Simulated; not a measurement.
# NbNi3, RPBE +U: a self-consistent calculation at fixed positions

Program: an electronic-structure code (development build), plane waves with its own PAW datasets. The cell is a known structure type with other elements put in, then strained and with its atoms displaced. It was generated, and needn't be a real material.

## Input

Lengths are in Å, energies in eV and positions fractional. Keys for the starting density, mixing and convergence are left out.

```yaml
crystal:
  lattice:
    - [3.648739, 0.002539, -9.0e-06]
    - [0.002539, 3.670671, 0.002179]
    - [-9.0e-06, 0.002179, 3.642134]
  atoms:
    - { symbol: Nb, position: [0.006976, 0.014853, 0.959567] }
    - { symbol: Ni, position: [0.026638, 0.539747, 0.481788] }
    - { symbol: Ni, position: [0.458234, 0.019691, 0.505941] }
    - { symbol: Ni, position: [0.507194, 0.5138, 0.038999] }
kpoints:
  mp_grid: { grid: [5, 5, 5], shift: [0.0, 0.0, 0.5] }
magnetization:
  spin_polarized: false
scf:
  occupations: { method: gaussian, width: 0.2025 }
  lower_state_search: "off"
hamiltonian:
  pseudopotentials: { kind: paw }
  xc: rpbe
  hubbard:
    projectors: all-electron-ortho-atomic
    sites:
      - { species: Nb, l: d, u_eff: 3.07 }
      - { species: Ni, l: d, u_eff: 5.19 }
basis:
  ecutwfc: 420
```

## Result

- Free energy: -22082.1549 eV per cell, -5520.5387 eV per atom (its zero depends on the PAW datasets)
- Energy extrapolated to zero smearing: -22082.0980 eV per cell
- Valence electrons: 67
- k-points at the start of the run: 63
- Spin: not polarised

Electrons near each atom are the smooth valence density's integral over a sphere (radii in Å: Nb 1.40, Ni 1.38). The spheres may overlap, only waves up to 11 Å⁻¹ are summed, and the values aren't ionic charges.

| Atom | Electrons |
|---|---|
| Nb 1 | 11.56 |
| Ni 2 | 18.09 |
| Ni 3 | 18.13 |
| Ni 4 | 18.04 |

Eigenvalues of the Hubbard occupation matrices (for one spin):

- Nb 1 4d: 0.33 0.38 0.46 0.46 0.51
- Ni 2 3d: 0.88 0.88 0.89 0.90 0.94
- Ni 3 3d: 0.88 0.88 0.89 0.90 0.93
- Ni 4 3d: 0.88 0.89 0.89 0.90 0.94

Long-wave Fourier components of the smooth valence density, as the integral over the cell of the density times exp(-iG·r), in electrons:

| h k l | d, Å | Re | Im |
|---|---|---|---|
| 0 1 0 | 3.671 | -6.36 | 2.38 |
| 1 0 0 | 3.649 | -6.42 | -6.04 |
| 0 0 1 | 3.642 | -7.34 | -2.69 |
| 1 1 0 | 2.590 | -5.97 | 0.91 |
| 0 1 1 | 2.587 | -6.37 | 5.34 |
| 1 -1 0 | 2.586 | -6.05 | -5.06 |
| 0 1 -1 | 2.584 | -8.00 | -7.32 |
| 1 0 -1 | 2.578 | -7.10 | 3.13 |
| 1 0 1 | 2.578 | -6.94 | 8.25 |
| 1 1 1 | 2.111 | 35.7 | -5.70 |
| 1 1 -1 | 2.110 | 34.9 | -3.95 |
| 1 -1 -1 | 2.109 | 35.5 | 6.44 |
| 1 -1 1 | 2.108 | 35.7 | 4.92 |
| 0 2 0 | 1.835 | 30.6 | -9.31 |

This state isn't known to be the ground state. Spin polarisation was switched off, and a magnetic state may lie much lower.
